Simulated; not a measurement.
# Sm4Pd4Pb2, a composed functional: a self-consistent calculation at fixed positions

Program: an electronic-structure code (development build), plane waves with its own PAW datasets. The cell is a known structure type with other elements put in, at an estimated volume. It was generated, and needn't be a real material.

## Input

Lengths are in Å, energies in eV and positions fractional. Keys for the starting density, mixing and convergence are left out.

```yaml
crystal:
  lattice:
    - [8.0364, 0.0, 0.0]
    - [0.0, 8.0364, 0.0]
    - [0.0, 0.0, 3.765985]
  atoms:
    - { symbol: Sm, position: [0.1692, 0.6692, 0.5] }
    - { symbol: Sm, position: [0.3308, 0.1692, 0.5] }
    - { symbol: Sm, position: [0.8308, 0.3308, 0.5] }
    - { symbol: Sm, position: [0.6692, 0.8308, 0.5] }
    - { symbol: Pd, position: [0.3711, 0.8711, 0.0] }
    - { symbol: Pd, position: [0.1289, 0.3711, 0.0] }
    - { symbol: Pd, position: [0.6289, 0.1289, 0.0] }
    - { symbol: Pd, position: [0.8711, 0.6289, 0.0] }
    - { symbol: Pb, position: [0.0, 0.0, 0.0] }
    - { symbol: Pb, position: [0.5, 0.5, 0.0] }
kpoints:
  mp_grid: { grid: [3, 3, 5], shift: [0.5, 0.5, 0.5] }
magnetization:
  spin_polarized: false
scf:
  occupations: { method: cold, width: 0.063 }
hamiltonian:
  pseudopotentials: { kind: paw }
  xc: { exchange: r2scan, correlation: pbe }
basis:
  ecutwfc: 500
```

## Result

- Free energy: -84795.3041 eV per cell, -8479.5304 eV per atom (its zero depends on the PAW datasets)
- Energy extrapolated to zero smearing: -84795.3156 eV per cell
- Valence electrons: 164
- k-points at the start of the run: 23 (the crystal's symmetry wasn't imposed)
- Spin: not polarised

Electrons near each atom are the smooth valence density's integral over a sphere (radii in Å: Sm 1.40, Pd 1.40, Pb 1.40). The spheres may overlap, only waves up to 11 Å⁻¹ are summed, and the values aren't ionic charges.

| Atom | Electrons |
|---|---|
| Sm 1 | 13.71 |
| Sm 2 | 13.71 |
| Sm 3 | 13.71 |
| Sm 4 | 13.71 |
| Pd 5 | 17.34 |
| Pd 6 | 17.34 |
| Pd 7 | 17.34 |
| Pd 8 | 17.34 |
| Pb 9 | 12.05 |
| Pb 10 | 12.05 |

Long-wave Fourier components of the smooth valence density, as its integral over the cell times exp(-iG·r), in electrons:

| h k l | d, Å | Re | Im |
|---|---|---|---|
| 1 1 0 | 5.683 | -19.5 | 0.00 |
| 1 -1 0 | 5.683 | -19.5 | 0.00 |
| 0 2 0 | 4.018 | -6.49 | 0.00 |
| 2 0 0 | 4.018 | -6.49 | 0.00 |
| 0 0 1 | 3.766 | 31.1 | 0.00 |
| 1 2 0 | 3.594 | 8.29 | 0.00 |
| 1 -2 0 | 3.594 | -8.29 | 0.00 |
| 2 1 0 | 3.594 | -8.29 | 0.00 |
| 2 -1 0 | 3.594 | 8.29 | 0.00 |
| 1 1 1 | 3.139 | 1.18 | 0.00 |
| 1 1 -1 | 3.139 | 1.18 | 0.00 |
| 1 -1 1 | 3.139 | 1.18 | 0.00 |
| 1 -1 -1 | 3.139 | 1.18 | 0.00 |
| 2 2 0 | 2.841 | 23.4 | 0.00 |

This state isn't known to be the ground state.
